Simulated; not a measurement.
# NAlBr2H8, a composed functional: a self-consistent calculation at fixed positions

Program: an electronic-structure code (development build), plane waves with its own PAW datasets. The cell is a crystal's, with a point defect. It was generated, and needn't be a real material.

## Input

Lengths are in Å, energies in eV and positions fractional. Keys for the starting density, mixing and convergence are left out.

```yaml
crystal:
  lattice:
    - [5.974171, -0.023668, -0.005017]
    - [-0.023668, 5.965862, 0.023323]
    - [-0.003561, 0.016558, 4.184614]
  atoms:
    - { symbol: "N", position: [0.985567, 0.006359, 0.004896] }
    - { symbol: Al, position: [0.508407, 0.501203, 0.998427] }
    - { symbol: Br, position: [0.004862, 0.494853, 0.461595] }
    - { symbol: Br, position: [0.502352, 0.004212, 0.523271] }
    - { symbol: H, position: [0.995586, 0.151335, 0.119908] }
    - { symbol: H, position: [0.353372, 0.496615, 0.159868] }
    - { symbol: H, position: [0.025788, 0.844717, 0.16284] }
    - { symbol: H, position: [0.644908, 0.509566, 0.158399] }
    - { symbol: H, position: [0.490989, 0.346382, 0.839666] }
    - { symbol: H, position: [0.846398, 0.001427, 0.834415] }
    - { symbol: H, position: [0.509887, 0.641765, 0.860963] }
    - { symbol: H, position: [0.142563, 0.013526, 0.854136] }
kpoints:
  mp_grid: { grid: [3, 3, 4], shift: [0.5, 0.0, 0.5] }
magnetization:
  spin_polarized: false
scf:
  occupations: { method: fermi_dirac, width: 0.0779 }
  lower_state_search: "off"
hamiltonian:
  pseudopotentials: { kind: paw }
  xc: { exchange: { slater: 0.29, pbe: 0.71 }, correlation: vwn5 }
total_charge: -2
basis:
  ecutwfc: 420
```

## Result

- Free energy: -6608.3524 eV per cell, -550.6960 eV per atom (its zero depends on the PAW datasets)
- Energy extrapolated to zero smearing: -6608.3523 eV per cell
- Valence electrons: 32
- k-points at the start of the run: 18
- Spin: not polarised

Electrons near each atom are the smooth valence density's integral over a sphere (radii in Å: N 1.02, Al 1.40, Br 1.40, H 0.66). The spheres may overlap, only waves up to 11 Å⁻¹ are summed, and the values aren't ionic charges.

| Atom | Electrons |
|---|---|
| N 1 | 5.46 |
| Al 2 | 5.10 |
| Br 3 | 6.20 |
| Br 4 | 6.20 |
| H 5 | 1.00 |
| H 6 | 0.94 |
| H 7 | 0.68 |
| H 8 | 0.98 |
| H 9 | 0.94 |
| H 10 | 0.81 |
| H 11 | 0.99 |
| H 12 | 0.77 |

Long-wave Fourier components of the smooth valence density, as its integral over the cell times exp(-iG·r), in electrons:

| h k l | d, Å | Re | Im |
|---|---|---|---|
| 1 0 0 | 5.974 | 1.53 | 0.36 |
| 0 1 0 | 5.966 | 1.55 | -0.55 |
| 1 -1 0 | 4.238 | 0.12 | 0.74 |
| 1 1 0 | 4.205 | -0.03 | 0.24 |
| 0 0 1 | 4.184 | 0.18 | -0.53 |
| 0 1 1 | 3.438 | 2.51 | 2.43 |
| 1 0 -1 | 3.430 | 2.55 | 2.75 |
| 1 0 1 | 3.425 | 2.31 | -2.01 |
| 0 1 -1 | 3.413 | 2.11 | -2.38 |
| 1 -1 -1 | 2.988 | 11.6 | 0.12 |
| 2 0 0 | 2.987 | 11.7 | 0.13 |
| 0 2 0 | 2.983 | 11.6 | -0.49 |
| 1 1 1 | 2.973 | 11.3 | -0.14 |
| 1 -1 1 | 2.968 | 11.5 | 0.69 |

This state isn't known to be the ground state.
